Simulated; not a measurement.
# CaMnO2, a composed functional: a self-consistent calculation at fixed positions

Program: an electronic-structure code (development build), plane waves with its own PAW datasets. The cell is a known structure type with other elements put in, at an estimated volume. It was generated, and needn't be a real material.

## Input

Lengths are in Å, energies in eV and positions fractional. Keys for the starting density, mixing and convergence are left out.

```yaml
crystal:
  lattice:
    - [3.890757, 0.0, 0.0]
    - [0.0, 3.890757, 0.0]
    - [0.0, 0.0, 3.354302]
  atoms:
    - { symbol: Ca, position: [0.5, 0.5, 0.5] }
    - { symbol: Mn, position: [0.0, 0.0, 0.0], spin: 4.5 }
    - { symbol: O, position: [0.5, 0.0, 0.0] }
    - { symbol: O, position: [0.0, 0.5, 0.0] }
kpoints:
  mp_grid: { grid: [5, 5, 5], shift: [0, 0, 0] }
magnetization:
  spin_polarized: true
scf:
  occupations: { method: gaussian, width: 0.0558 }
hamiltonian:
  pseudopotentials: { kind: paw }
  xc: { preset: r2scan0, exx: 0.194 }
basis:
  ecutwfc: 500
```

## Result

- Free energy: -6865.5393 eV per cell, -1716.3848 eV per atom (its zero depends on the PAW datasets)
- Energy extrapolated to zero smearing: -6865.5388 eV per cell
- Valence electrons: 37
- k-points at the start of the run: 18
- Spin: collinear
- Total spin moment of the cell: about 3.7 μB

Electrons near each atom are the smooth valence density's integral over a sphere (radii in Å: Ca 1.40, Mn 1.40, O 0.95). The spheres may overlap, only waves up to 11 Å⁻¹ are summed, and the values aren't ionic charges. The spin moments are the program's own, from other spheres that don't overlap.

| Atom | Electrons | Spin moment, μB |
|---|---|---|
| Ca 1 | 8.43 | -0.02 |
| Mn 2 | 14.95 | 3.33 |
| O 3 | 5.77 | 0.00 |
| O 4 | 5.77 | 0.00 |

Long-wave Fourier components of the smooth valence density, as its integral over the cell times exp(-iG·r), in electrons:

| h k l | d, Å | Re | Im |
|---|---|---|---|
| 0 1 0 | 3.891 | 4.98 | 0.00 |
| 1 0 0 | 3.891 | 4.98 | 0.00 |
| 0 0 1 | 3.354 | 14.5 | 0.00 |
| 1 1 0 | 2.751 | 6.42 | 0.00 |
| 1 -1 0 | 2.751 | 6.42 | 0.00 |
| 0 1 1 | 2.541 | 14.0 | 0.00 |
| 0 1 -1 | 2.541 | 14.0 | 0.00 |
| 1 0 1 | 2.541 | 14.0 | 0.00 |
| 1 0 -1 | 2.541 | 14.0 | 0.00 |
| 1 1 1 | 2.127 | -2.55 | 0.00 |
| 1 1 -1 | 2.127 | -2.55 | 0.00 |
| 1 -1 1 | 2.127 | -2.55 | 0.00 |
| 1 -1 -1 | 2.127 | -2.55 | 0.00 |
| 0 2 0 | 1.945 | 16.7 | 0.00 |

This state isn't known to be the ground state.
